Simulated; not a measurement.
# Al18N17, PBE: a self-consistent calculation at fixed positions

Program: an electronic-structure code (development build), plane waves with its own PAW datasets. The cell is a crystal's, with a point defect. It was generated, and needn't be a real material.

## Input

Lengths are in Å, energies in eV and positions fractional. Keys for the starting density, mixing and convergence are left out.

```yaml
crystal:
  lattice:
    - [9.32673129, 0.0, 0.0]
    - [-4.66336564, 8.07718623, 0.0]
    - [0.0, 0.0, 5.02089034]
  atoms:
    - { symbol: Al, position: [0.111111111, 0.888888889, 0.0] }
    - { symbol: Al, position: [0.111111111, 0.222222222, 0.0] }
    - { symbol: Al, position: [0.111111111, 0.555555556, 0.0], spin: 0.25 }
    - { symbol: Al, position: [0.444444444, 0.888888889, 0.0] }
    - { symbol: Al, position: [0.444444444, 0.222222222, 0.0] }
    - { symbol: Al, position: [0.444444444, 0.555555556, 0.0] }
    - { symbol: Al, position: [0.777777778, 0.888888889, 0.0] }
    - { symbol: Al, position: [0.777777778, 0.222222222, 0.0], spin: 0.25 }
    - { symbol: Al, position: [0.777777778, 0.555555556, 0.0], spin: 0.25 }
    - { symbol: Al, position: [0.222222222, 0.777777778, 0.5] }
    - { symbol: Al, position: [0.222222222, 0.111111111, 0.5] }
    - { symbol: Al, position: [0.222222222, 0.444444444, 0.5] }
    - { symbol: Al, position: [0.555555556, 0.777777778, 0.5] }
    - { symbol: Al, position: [0.555555556, 0.111111111, 0.5] }
    - { symbol: Al, position: [0.555555556, 0.444444444, 0.5] }
    - { symbol: Al, position: [0.888888889, 0.777777778, 0.5] }
    - { symbol: Al, position: [0.888888889, 0.111111111, 0.5] }
    - { symbol: Al, position: [0.888888889, 0.444444444, 0.5], spin: 0.25 }
    - { symbol: "N", position: [0.111111111, 0.888888889, 0.379] }
    - { symbol: "N", position: [0.111111111, 0.222222222, 0.379] }
    - { symbol: "N", position: [0.111111111, 0.555555556, 0.379] }
    - { symbol: "N", position: [0.444444444, 0.888888889, 0.379] }
    - { symbol: "N", position: [0.444444444, 0.222222222, 0.379] }
    - { symbol: "N", position: [0.444444444, 0.555555556, 0.379] }
    - { symbol: "N", position: [0.777777778, 0.888888889, 0.379] }
    - { symbol: "N", position: [0.777777778, 0.222222222, 0.379] }
    - { symbol: "N", position: [0.777777778, 0.555555556, 0.379] }
    - { symbol: "N", position: [0.222222222, 0.777777778, 0.879] }
    - { symbol: "N", position: [0.222222222, 0.111111111, 0.879] }
    - { symbol: "N", position: [0.222222222, 0.444444444, 0.879] }
    - { symbol: "N", position: [0.555555556, 0.777777778, 0.879] }
    - { symbol: "N", position: [0.555555556, 0.111111111, 0.879] }
    - { symbol: "N", position: [0.555555556, 0.444444444, 0.879] }
    - { symbol: "N", position: [0.888888889, 0.777777778, 0.879] }
    - { symbol: "N", position: [0.888888889, 0.111111111, 0.879] }
kpoints:
  mp_grid: { grid: [3, 3, 4], shift: [0.0, 0.0, 0.0] }
magnetization:
  spin_polarized: true
scf:
  occupations: { method: fermi_dirac, width: 0.053 }
hamiltonian:
  pseudopotentials: { kind: paw }
  xc: pbe
basis:
  ecutwfc: 420
```

## Result

- Free energy: -16246.5843 eV per cell, -464.1881 eV per atom (its zero depends on the PAW datasets)
- Energy extrapolated to zero smearing: -16246.5527 eV per cell
- Valence electrons: 139
- k-points at the start of the run: 10
- Spin: collinear
- Total spin moment of the cell: about 0.9 μB

Electrons near each atom are the smooth valence density's integral over a sphere (radii in Å: Al 1.40, N 1.02). The spheres may overlap, only waves up to 11 Å⁻¹ are summed, and the values aren't ionic charges. The spin moments are the program's own, from other spheres that don't overlap.

| Atom | Electrons | Spin moment, μB |
|---|---|---|
| Al 1 | 3.41 | 0.00 |
| Al 2 | 3.41 | 0.00 |
| Al 3 | 3.00 | 0.02 |
| Al 4 | 3.41 | 0.00 |
| Al 5 | 3.41 | 0.00 |
| Al 6 | 3.41 | 0.00 |
| Al 7 | 3.41 | 0.00 |
| Al 8 | 3.00 | 0.02 |
| Al 9 | 3.00 | 0.02 |
| Al 10 | 3.41 | 0.00 |
| Al 11 | 3.41 | 0.00 |
| Al 12 | 3.41 | 0.00 |
| Al 13 | 3.41 | 0.00 |
| Al 14 | 3.41 | 0.00 |
| Al 15 | 3.41 | 0.00 |
| Al 16 | 3.41 | 0.00 |
| Al 17 | 3.41 | 0.00 |
| Al 18 | 3.02 | 0.02 |
| N 19 | 5.17 | 0.00 |
| N 20 | 5.17 | 0.00 |
| N 21 | 5.16 | 0.02 |
| N 22 | 5.17 | 0.00 |
| N 23 | 5.17 | 0.00 |
| N 24 | 5.17 | 0.00 |
| N 25 | 5.17 | 0.00 |
| N 26 | 5.16 | 0.02 |
| N 27 | 5.16 | 0.02 |
| N 28 | 5.16 | 0.01 |
| N 29 | 5.17 | 0.00 |
| N 30 | 5.16 | 0.01 |
| N 31 | 5.17 | 0.00 |
| N 32 | 5.16 | 0.01 |
| N 33 | 5.16 | 0.01 |
| N 34 | 5.16 | 0.01 |
| N 35 | 5.16 | 0.01 |

Long-wave Fourier components of the smooth valence density, as its integral over the cell times exp(-iG·r), in electrons:

| h k l | d, Å | Re | Im |
|---|---|---|---|
| 0 1 0 | 8.077 | 4.47 | 1.62 |
| 1 0 0 | 8.077 | -3.64 | -3.06 |
| 1 -1 0 | 8.077 | 4.47 | 1.62 |
| 0 0 1 | 5.021 | -3.20 | -3.04 |
| 1 1 0 | 4.663 | 2.15 | 3.72 |
| 1 -2 0 | 4.663 | -4.30 | 0.00 |
| 2 -1 0 | 4.663 | 2.15 | 3.72 |
| 0 1 1 | 4.264 | 1.85 | 3.74 |
| 0 1 -1 | 4.264 | 3.83 | -1.67 |
| 1 0 1 | 4.264 | -0.47 | -4.16 |
| 1 0 -1 | 4.264 | -4.16 | 0.27 |
| 1 -1 1 | 4.264 | 1.85 | 3.74 |
| 1 -1 -1 | 4.264 | 3.83 | -1.67 |
| 0 2 0 | 4.039 | -3.18 | -2.60 |

This state isn't known to be the ground state.
